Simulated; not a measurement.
# Sb2Pd2, a composed functional: a self-consistent calculation at fixed positions

Program: an electronic-structure code (development build), plane waves with its own PAW datasets. The cell is strained, with displaced atoms. It was generated, and needn't be a real material.

## Input

Lengths are in Å, energies in eV and positions fractional. Keys for the starting density, mixing and convergence are left out.

```yaml
crystal:
  lattice:
    - [1.978527, 3.463566, 0.091669]
    - [-1.783303, 3.350854, 0.123738]
    - [-0.043818, 0.169925, 5.433027]
  atoms:
    - { symbol: Sb, position: [0.326269, 0.319344, 0.222149] }
    - { symbol: Sb, position: [0.611671, 0.700192, 0.755933] }
    - { symbol: Pd, position: [0.010764, 0.983045, 0.014343], spin: 1.0 }
    - { symbol: Pd, position: [0.982813, 0.977512, 0.49919], spin: 1.0 }
kpoints:
  mp_grid: { grid: [3, 3, 2], shift: [0, 0, 0] }
magnetization:
  spin_polarized: true
scf:
  occupations: { method: fermi_dirac }
hamiltonian:
  pseudopotentials: { kind: paw }
  xc:
    exchange: pbe
    correlation: pbe
    exx: { coeff: 0.138, omega: 0.308 }
basis:
  ecutwfc: 420
```

## Result

The hybrid ran on the mesh above. Its free energy and density were then corrected to a 5×6×4 mesh, by adding the change that a PBE run showed between the two meshes.

- Free energy: -26922.2908 eV per cell, -6730.5727 eV per atom (its zero depends on the PAW datasets)
- Valence electrons: 66
- k-points at the start of the run: 10
- Spin: collinear, with every site's spin moment under 0.01 μB

Electrons near each atom are the smooth valence density's integral over a sphere (radii in Å: Sb 1.40, Pd 1.40). The spheres may overlap, only waves up to 11 Å⁻¹ are summed, and the values aren't ionic charges.

| Atom | Electrons |
|---|---|
| Sb 1 | 13.48 |
| Sb 2 | 13.39 |
| Pd 3 | 18.02 |
| Pd 4 | 17.72 |

Long-wave Fourier components of the smooth valence density, as its integral over the cell times exp(-iG·r), in electrons:

| h k l | d, Å | Re | Im |
|---|---|---|---|
| 0 0 1 | 5.424 | 2.54 | -1.31 |
| 1 1 0 | 3.398 | 15.5 | 2.35 |
| 1 0 0 | 3.373 | 13.4 | -1.85 |
| 0 1 0 | 3.208 | 17.5 | 3.48 |
| 1 1 1 | 2.966 | 14.3 | -0.67 |
| 1 0 1 | 2.883 | -14.0 | -6.83 |
| 1 0 -1 | 2.847 | 12.0 | 0.59 |
| 0 1 1 | 2.819 | -16.1 | -1.56 |
| 1 1 -1 | 2.800 | -15.0 | -2.24 |
| 0 0 2 | 2.712 | 5.60 | -4.02 |
| 0 1 -1 | 2.707 | 14.1 | -1.21 |
| 1 1 2 | 2.189 | 24.9 | 3.30 |
| 1 0 2 | 2.128 | 21.1 | 0.76 |
| 0 1 2 | 2.120 | 18.0 | 0.79 |

This state isn't known to be the ground state.
